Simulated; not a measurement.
# Sc4Sn7, PBE: a self-consistent calculation at fixed positions

Program: an electronic-structure code (development build), plane waves with its own PAW datasets. The cell is a crystal's, with a point defect. It was generated, and needn't be a real material.

## Input

Lengths are in Å, energies in eV and positions fractional. Keys for the starting density, mixing and convergence are left out.

```yaml
crystal:
  lattice:
    - [-0.027088, 4.175974, -0.189482]
    - [4.32644, -0.027088, -0.115434]
    - [2.572892, 2.769142, -15.200811]
  atoms:
    - { symbol: Sc, position: [0.452423, 0.197778, 0.596752] }
    - { symbol: Sc, position: [0.200804, 0.454168, 0.098573] }
    - { symbol: Sc, position: [0.559385, 0.774177, 0.404351] }
    - { symbol: Sc, position: [0.80304, 0.527145, 0.905192] }
    - { symbol: Sn, position: [0.008067, 0.297023, 0.43187] }
    - { symbol: Sn, position: [0.724353, 0.954986, 0.070536] }
    - { symbol: Sn, position: [0.953092, 0.71574, 0.570659] }
    - { symbol: Sn, position: [0.625891, 0.377, 0.250817] }
    - { symbol: Sn, position: [0.384165, 0.619279, 0.750424] }
    - { symbol: Sn, position: [0.885463, 0.122949, 0.7486] }
    - { symbol: Sn, position: [0.120141, 0.873383, 0.253496] }
kpoints:
  mp_grid: { grid: [5, 4, 2], shift: [0.0, 0.0, 0.0] }
magnetization:
  spin_polarized: false
scf:
  occupations: { method: fermi_dirac }
  lower_state_search: "off"
hamiltonian:
  pseudopotentials: { kind: paw }
  xc: pbe
basis:
  ecutwfc: 420
```

## Result

- Free energy: -50716.1467 eV per cell, -4610.5588 eV per atom (its zero depends on the PAW datasets)
- Energy extrapolated to zero smearing: -50716.0182 eV per cell
- Valence electrons: 142
- k-points at the start of the run: 22
- Spin: not polarised

Electrons near each atom are the smooth valence density's integral over a sphere (radii in Å: Sc 1.40, Sn 1.40). The spheres may overlap, only waves up to 11 Å⁻¹ are summed, and the values aren't ionic charges.

| Atom | Electrons |
|---|---|
| Sc 1 | 9.57 |
| Sc 2 | 9.51 |
| Sc 3 | 9.57 |
| Sc 4 | 9.31 |
| Sn 5 | 12.37 |
| Sn 6 | 12.28 |
| Sn 7 | 12.35 |
| Sn 8 | 12.33 |
| Sn 9 | 12.33 |
| Sn 10 | 12.32 |
| Sn 11 | 12.33 |

Long-wave Fourier components of the smooth valence density, as the integral over the cell of the density times exp(-iG·r), in electrons:

| h k l | d, Å | Re | Im |
|---|---|---|---|
| 0 0 1 | 14.984 | -12.9 | -5.79 |
| 0 0 2 | 7.492 | -12.4 | -9.76 |
| 0 0 3 | 4.995 | -2.21 | -10.8 |
| 0 1 1 | 4.311 | -2.42 | -1.69 |
| 0 1 0 | 4.244 | -7.27 | 2.48 |
| 1 0 1 | 4.175 | -5.80 | 6.86 |
| 1 0 0 | 4.072 | 8.65 | 13.1 |
| 0 1 2 | 4.049 | -1.47 | -7.60 |
| 1 0 2 | 3.974 | -0.01 | 9.83 |
| 0 1 -1 | 3.888 | -1.93 | 4.24 |
| 0 0 4 | 3.746 | 10.8 | -9.64 |
| 1 0 -1 | 3.723 | -1.10 | 5.77 |
| 0 1 3 | 3.602 | 3.58 | -5.72 |
| 1 0 3 | 3.576 | -11.9 | 3.55 |

This state isn't known to be the ground state.
